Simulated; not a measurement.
# Ge2Fe2Y, PBE0: a self-consistent calculation at fixed positions

Program: an electronic-structure code (development build), plane waves with its own PAW datasets. The cell is a known structure type with other elements put in, at an estimated volume. It was generated, and needn't be a real material.

## Input

Lengths are in Å, energies in eV and positions fractional. Keys for the starting density, mixing and convergence are left out.

```yaml
crystal:
  lattice:
    - [0.0, 3.967162, 0.0]
    - [3.967162, 0.0, 0.0]
    - [1.983581, 1.983581, -5.237917]
  atoms:
    - { symbol: Ge, position: [0.38, 0.38, 0.24] }
    - { symbol: Ge, position: [0.62, 0.62, 0.76] }
    - { symbol: Fe, position: [0.75, 0.25, 0.5] }
    - { symbol: Fe, position: [0.25, 0.75, 0.5] }
    - { symbol: "Y", position: [0.0, 0.0, 0.0] }
kpoints:
  mp_grid: { grid: [3, 3, 2], shift: [0, 0, 0] }
magnetization:
  spin_polarized: false
scf:
  occupations: { method: cold, width: 0.0253 }
hamiltonian:
  pseudopotentials: { kind: paw }
  xc: pbe0
basis:
  ecutwfc: 420
```

## Result

The hybrid ran on the mesh above. Its free energy and density were then corrected to a 5×5×4 mesh, by adding the change that a PBE run showed between the two meshes.

- Free energy: -21400.1883 eV per cell, -4280.0377 eV per atom (its zero depends on the PAW datasets)
- Valence electrons: 71
- k-points at the start of the run: 8
- Spin: not polarised

Electrons near each atom are the smooth valence density's integral over a sphere (radii in Å: Ge 1.40, Fe 1.40, Y 1.40). The spheres may overlap, only waves up to 11 Å⁻¹ are summed, and the values aren't ionic charges.

| Atom | Electrons |
|---|---|
| Ge 1 | 13.34 |
| Ge 2 | 13.34 |
| Fe 3 | 15.84 |
| Fe 4 | 15.84 |
| Y 5 | 8.75 |

Long-wave Fourier components of the smooth valence density, as its integral over the cell times exp(-iG·r), in electrons:

| h k l | d, Å | Re | Im |
|---|---|---|---|
| 0 0 1 | 5.238 | -18.8 | 0.00 |
| 0 1 0 | 3.710 | -9.25 | 0.00 |
| 0 1 1 | 3.710 | -9.26 | 0.00 |
| 1 0 0 | 3.710 | -9.25 | 0.00 |
| 1 0 1 | 3.710 | -9.26 | 0.00 |
| 1 1 1 | 2.805 | 1.40 | 0.00 |
| 1 -1 0 | 2.805 | 1.47 | 0.00 |
| 0 1 2 | 2.621 | 15.7 | 0.00 |
| 0 1 -1 | 2.621 | 15.7 | 0.00 |
| 1 0 2 | 2.621 | 15.7 | 0.00 |
| 1 0 -1 | 2.621 | 15.7 | 0.00 |
| 0 0 2 | 2.619 | 7.55 | 0.00 |
| 1 1 0 | 2.473 | 25.3 | 0.00 |
| 1 1 2 | 2.473 | 25.3 | 0.00 |

This state isn't known to be the ground state.
